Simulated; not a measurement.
# Cs4Sn2As4, PBE: a self-consistent calculation at fixed positions

Program: an electronic-structure code (development build), plane waves with its own PAW datasets. The cell is strained, with displaced atoms. It was generated, and needn't be a real material.

## Input

Lengths are in Å, energies in eV and positions fractional. Keys for the starting density, mixing and convergence are left out.

```yaml
crystal:
  lattice:
    - [-0.062415, 0.002612, 6.727187]
    - [7.659196, -3.770309, 3.296356]
    - [7.547122, 3.439588, -3.427927]
  atoms:
    - { symbol: Cs, position: [0.306641, 0.046106, 0.651378] }
    - { symbol: Cs, position: [0.6827, 0.990899, 0.3189] }
    - { symbol: Cs, position: [0.124083, 0.713845, 0.011007] }
    - { symbol: Cs, position: [0.835672, 0.306784, 0.988062] }
    - { symbol: Sn, position: [0.248868, 0.522937, 0.494837] }
    - { symbol: Sn, position: [0.719076, 0.508852, 0.504385] }
    - { symbol: As, position: [0.380068, 0.72107, 0.453175] }
    - { symbol: As, position: [0.725493, 0.207975, 0.598587] }
    - { symbol: As, position: [0.167813, 0.410097, 0.785524] }
    - { symbol: As, position: [0.794135, 0.609609, 0.198395] }
kpoints:
  mp_grid: { grid: [4, 3, 3], shift: [0.0, 0.5, 0.0] }
magnetization:
  spin_polarized: false
scf:
  occupations: { method: cold, width: 0.1457 }
  lower_state_search: "off"
hamiltonian:
  pseudopotentials: { kind: paw }
  xc: pbe
basis:
  ecutwfc: 420
```

## Result

- Free energy: -54156.7637 eV per cell, -5415.6764 eV per atom (its zero depends on the PAW datasets)
- Energy extrapolated to zero smearing: -54156.7637 eV per cell
- Valence electrons: 124
- k-points at the start of the run: 19
- Spin: not polarised

Electrons near each atom are the smooth valence density's integral over a sphere (radii in Å: Cs 1.40, Sn 1.40, As 1.40). The spheres may overlap, only waves up to 11 Å⁻¹ are summed, and the values aren't ionic charges.

| Atom | Electrons |
|---|---|
| Cs 1 | 6.70 |
| Cs 2 | 6.70 |
| Cs 3 | 6.71 |
| Cs 4 | 6.70 |
| Sn 5 | 12.47 |
| Sn 6 | 12.75 |
| As 7 | 14.78 |
| As 8 | 14.08 |
| As 9 | 14.06 |
| As 10 | 13.97 |

Long-wave Fourier components of the smooth valence density, as its integral over the cell times exp(-iG·r), in electrons:

| h k l | d, Å | Re | Im |
|---|---|---|---|
| 0 1 1 | 7.596 | 38.0 | -1.42 |
| 0 1 0 | 6.630 | -36.0 | 2.68 |
| 0 0 1 | 6.399 | -34.2 | 3.75 |
| 1 0 -1 | 6.192 | 4.10 | -3.34 |
| 1 1 0 | 6.110 | 3.97 | -2.77 |
| 1 0 0 | 4.918 | -0.87 | 5.62 |
| 1 1 -1 | 4.917 | -10.3 | 0.54 |
| 0 2 1 | 4.236 | -28.5 | 13.2 |
| 1 -1 -1 | 4.215 | 20.4 | -5.00 |
| 1 2 0 | 4.162 | 17.7 | 2.98 |
| 1 0 -2 | 4.094 | -30.0 | -1.15 |
| 1 -1 -2 | 4.081 | 5.63 | 0.31 |
| 0 1 2 | 4.057 | -21.5 | 4.36 |
| 1 1 1 | 4.047 | -27.2 | 4.98 |

This state isn't known to be the ground state.
